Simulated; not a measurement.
# La2O2Te, r2SCAN: a self-consistent calculation at fixed positions

Program: an electronic-structure code (development build), plane waves with its own PAW datasets. The cell matches entry 1534209 of the Crystallography Open Database, at 0.963 times its volume per atom.

## Input

Lengths are in Å, energies in eV and positions fractional. Keys for the starting density, mixing and convergence are left out.

```yaml
crystal:
  lattice:
    - [-2.03091115, 2.03091115, 6.45862335]
    - [2.03091115, -2.03091115, 6.45862335]
    - [2.03091115, 2.03091115, -6.45862335]
  atoms:
    - { symbol: La, position: [0.346, 0.346, 0.0] }
    - { symbol: La, position: [0.654, 0.654, 0.0] }
    - { symbol: O, position: [0.75, 0.25, 0.5] }
    - { symbol: O, position: [0.25, 0.75, 0.5] }
    - { symbol: Te, position: [0.0, 0.0, 0.0] }
kpoints:
  mp_grid: { grid: [5, 5, 6], shift: [0.5, 0.5, 0.5] }
magnetization:
  spin_polarized: false
scf:
  occupations: { method: fermi_dirac }
  lower_state_search: "off"
hamiltonian:
  pseudopotentials: { kind: paw }
  xc: r2scan
basis:
  ecutwfc: 500
```

## Result

- Free energy: -20672.5583 eV per cell, -4134.5117 eV per atom (its zero depends on the PAW datasets)
- Energy extrapolated to zero smearing: -20672.5583 eV per cell
- Valence electrons: 50
- k-points at the start of the run: 45
- Spin: not polarised

Electrons near each atom are the smooth valence density's integral over a sphere (radii in Å: La 1.40, O 0.95, Te 1.40). The spheres may overlap, only waves up to 11 Å⁻¹ are summed, and the values aren't ionic charges.

| Atom | Electrons |
|---|---|
| La 1 | 8.25 |
| La 2 | 8.25 |
| O 3 | 5.74 |
| O 4 | 5.74 |
| Te 5 | 14.27 |

Long-wave Fourier components of the smooth valence density, as its integral over the cell times exp(-iG·r), in electrons:

| h k l | d, Å | Re | Im |
|---|---|---|---|
| 1 1 -1 | 6.459 | -3.47 | 0.00 |
| 0 1 0 | 3.875 | 5.03 | 0.00 |
| 0 1 -1 | 3.875 | 5.03 | 0.00 |
| 1 0 0 | 3.875 | 5.03 | 0.00 |
| 1 0 -1 | 3.875 | 5.03 | 0.00 |
| 2 2 -2 | 3.229 | 12.9 | 0.00 |
| 1 2 -1 | 2.955 | 17.0 | 0.00 |
| 1 2 -2 | 2.955 | 17.0 | 0.00 |
| 2 1 -1 | 2.955 | 17.0 | 0.00 |
| 2 1 -2 | 2.955 | 17.0 | 0.00 |
| 0 0 1 | 2.872 | 7.56 | 0.00 |
| 1 -1 0 | 2.872 | 7.56 | 0.00 |
| 0 2 -1 | 2.624 | 14.3 | 0.00 |
| 1 1 0 | 2.624 | 14.3 | 0.00 |

This state isn't known to be the ground state.
